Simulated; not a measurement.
# O6Se2Ag6N2, PBE: a self-consistent calculation at fixed positions

Program: an electronic-structure code (development build), plane waves with its own PAW datasets. The cell is disordered. It was generated, and needn't be a real material.

## Input

Lengths are in Å, energies in eV and positions fractional. Keys for the starting density, mixing and convergence are left out.

```yaml
crystal:
  lattice:
    - [5.474228, -0.683921, 1.002017]
    - [0.390679, 6.608695, 0.282996]
    - [0.508124, -0.652221, 6.682033]
  atoms:
    - { symbol: O, position: [0.93853, 0.442771, 0.721018] }
    - { symbol: O, position: [0.07187, 0.694112, 0.395775] }
    - { symbol: O, position: [0.272441, 0.266794, 0.700399] }
    - { symbol: O, position: [0.730306, 0.336566, 0.416536] }
    - { symbol: O, position: [0.224815, 0.484106, 0.492947] }
    - { symbol: O, position: [0.253287, 0.119573, 0.952745] }
    - { symbol: Se, position: [0.879493, 0.0834, 0.184994] }
    - { symbol: Se, position: [0.571072, 0.738766, 0.865796] }
    - { symbol: Ag, position: [0.584466, 0.379458, 0.111387] }
    - { symbol: Ag, position: [0.125834, 0.911069, 0.685926] }
    - { symbol: Ag, position: [0.62522, 0.690818, 0.440192] }
    - { symbol: Ag, position: [0.366777, 0.960511, 0.232194] }
    - { symbol: Ag, position: [0.668213, 0.132906, 0.719223] }
    - { symbol: Ag, position: [0.102581, 0.482843, 0.083277] }
    - { symbol: "N", position: [0.090034, 0.229805, 0.407822] }
    - { symbol: "N", position: [0.890671, 0.774613, 0.019586] }
kpoints:
  mp_grid: { grid: [4, 3, 3], shift: [0.0, 0.0, 0.5] }
magnetization:
  spin_polarized: false
scf:
  occupations: { method: fermi_dirac, width: 0.0655 }
  lower_state_search: "off"
hamiltonian:
  pseudopotentials: { kind: paw }
  xc: pbe
basis:
  ecutwfc: 420
```

## Result

- Free energy: -60623.3688 eV per cell, -3788.9605 eV per atom (its zero depends on the PAW datasets)
- Energy extrapolated to zero smearing: -60623.2744 eV per cell
- Valence electrons: 192
- k-points at the start of the run: 19
- Spin: not polarised

Electrons near each atom are the smooth valence density's integral over a sphere (radii in Å: O 0.95, Se 1.40, Ag 1.40, N 1.02). The spheres may overlap, only waves up to 11 Å⁻¹ are summed, and the values aren't ionic charges.

| Atom | Electrons |
|---|---|
| O 1 | 5.23 |
| O 2 | 5.35 |
| O 3 | 5.25 |
| O 4 | 5.37 |
| O 5 | 5.21 |
| O 6 | 5.38 |
| Se 7 | 14.78 |
| Se 8 | 14.74 |
| Ag 9 | 17.88 |
| Ag 10 | 17.83 |
| Ag 11 | 17.83 |
| Ag 12 | 17.90 |
| Ag 13 | 17.83 |
| Ag 14 | 17.84 |
| N 15 | 4.25 |
| N 16 | 4.38 |

Long-wave Fourier components of the smooth valence density, as its integral over the cell times exp(-iG·r), in electrons:

| h k l | d, Å | Re | Im |
|---|---|---|---|
| 0 1 0 | 6.611 | 7.53 | -1.31 |
| 0 0 1 | 6.492 | 7.73 | -9.76 |
| 1 0 0 | 5.404 | -6.33 | 5.41 |
| 1 0 1 | 4.817 | -3.42 | -0.51 |
| 0 1 -1 | 4.718 | -0.84 | -23.0 |
| 0 1 1 | 4.550 | -8.51 | 0.42 |
| 1 -1 0 | 4.280 | -6.19 | -0.28 |
| 1 1 0 | 4.095 | 3.61 | -12.2 |
| 1 -1 1 | 4.024 | -1.22 | 4.06 |
| 1 1 1 | 3.775 | -12.1 | 6.98 |
| 1 0 -1 | 3.705 | -0.34 | -2.41 |
| 0 2 0 | 3.306 | 6.03 | 2.44 |
| 1 -1 -1 | 3.247 | -4.63 | -2.62 |
| 0 0 2 | 3.246 | -16.3 | -20.8 |

This state isn't known to be the ground state.
